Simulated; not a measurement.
# Th4Ni4, PBE: a self-consistent calculation at fixed positions

Program: an electronic-structure code (development build), plane waves with its own PAW datasets. The cell is a known structure type with other elements put in, at an estimated volume. It was generated, and needn't be a real material.

## Input

Lengths are in Å, energies in eV and positions fractional. Keys for the starting density, mixing and convergence are left out.

```yaml
crystal:
  lattice:
    - [7.426237, 0.0, 0.0]
    - [0.0, 4.939624, 0.0]
    - [0.0, 0.0, 6.026117]
  atoms:
    - { symbol: Th, position: [0.18, 0.25, 0.12] }
    - { symbol: Th, position: [0.32, 0.75, 0.62] }
    - { symbol: Th, position: [0.68, 0.25, 0.38] }
    - { symbol: Th, position: [0.82, 0.75, 0.88] }
    - { symbol: Ni, position: [0.032, 0.25, 0.61] }
    - { symbol: Ni, position: [0.468, 0.75, 0.11] }
    - { symbol: Ni, position: [0.532, 0.25, 0.89] }
    - { symbol: Ni, position: [0.968, 0.75, 0.39] }
kpoints:
  mp_grid: { grid: [3, 4, 3], shift: [0.5, 0.5, 0.5] }
magnetization:
  spin_polarized: false
scf:
  occupations: { method: fermi_dirac }
  lower_state_search: "off"
hamiltonian:
  pseudopotentials: { kind: paw }
  xc: pbe
basis:
  ecutwfc: 420
```

## Result

- Free energy: -76294.3878 eV per cell, -9536.7985 eV per atom (its zero depends on the PAW datasets)
- Energy extrapolated to zero smearing: -76294.2504 eV per cell
- Valence electrons: 120
- k-points at the start of the run: 8
- Spin: not polarised

Electrons near each atom are the smooth valence density's integral over a sphere (radii in Å: Th 1.40, Ni 1.38). The spheres may overlap, only waves up to 11 Å⁻¹ are summed, and the values aren't ionic charges.

| Atom | Electrons |
|---|---|
| Th 1 | 8.41 |
| Th 2 | 8.41 |
| Th 3 | 8.41 |
| Th 4 | 8.41 |
| Ni 5 | 17.34 |
| Ni 6 | 17.34 |
| Ni 7 | 17.34 |
| Ni 8 | 17.34 |

Long-wave Fourier components of the smooth valence density, as its integral over the cell times exp(-iG·r), in electrons:

| h k l | d, Å | Re | Im |
|---|---|---|---|
| 1 0 1 | 4.679 | -39.3 | 0.00 |
| 1 0 -1 | 4.679 | -39.3 | 0.00 |
| 0 1 1 | 3.820 | 23.0 | 0.00 |
| 0 1 -1 | 3.820 | -23.0 | 0.00 |
| 2 0 0 | 3.713 | 41.0 | 0.00 |
| 1 1 1 | 3.397 | -3.58 | 0.00 |
| 1 1 -1 | 3.397 | -3.58 | 0.00 |
| 1 -1 1 | 3.397 | 3.58 | 0.00 |
| 1 -1 -1 | 3.397 | 3.58 | 0.00 |
| 2 0 1 | 3.161 | 5.16 | 0.00 |
| 2 0 -1 | 3.161 | -5.16 | 0.00 |
| 0 0 2 | 3.013 | 11.1 | 0.00 |
| 2 1 0 | 2.968 | -32.4 | 0.00 |
| 2 -1 0 | 2.968 | 32.4 | 0.00 |

This state isn't known to be the ground state.
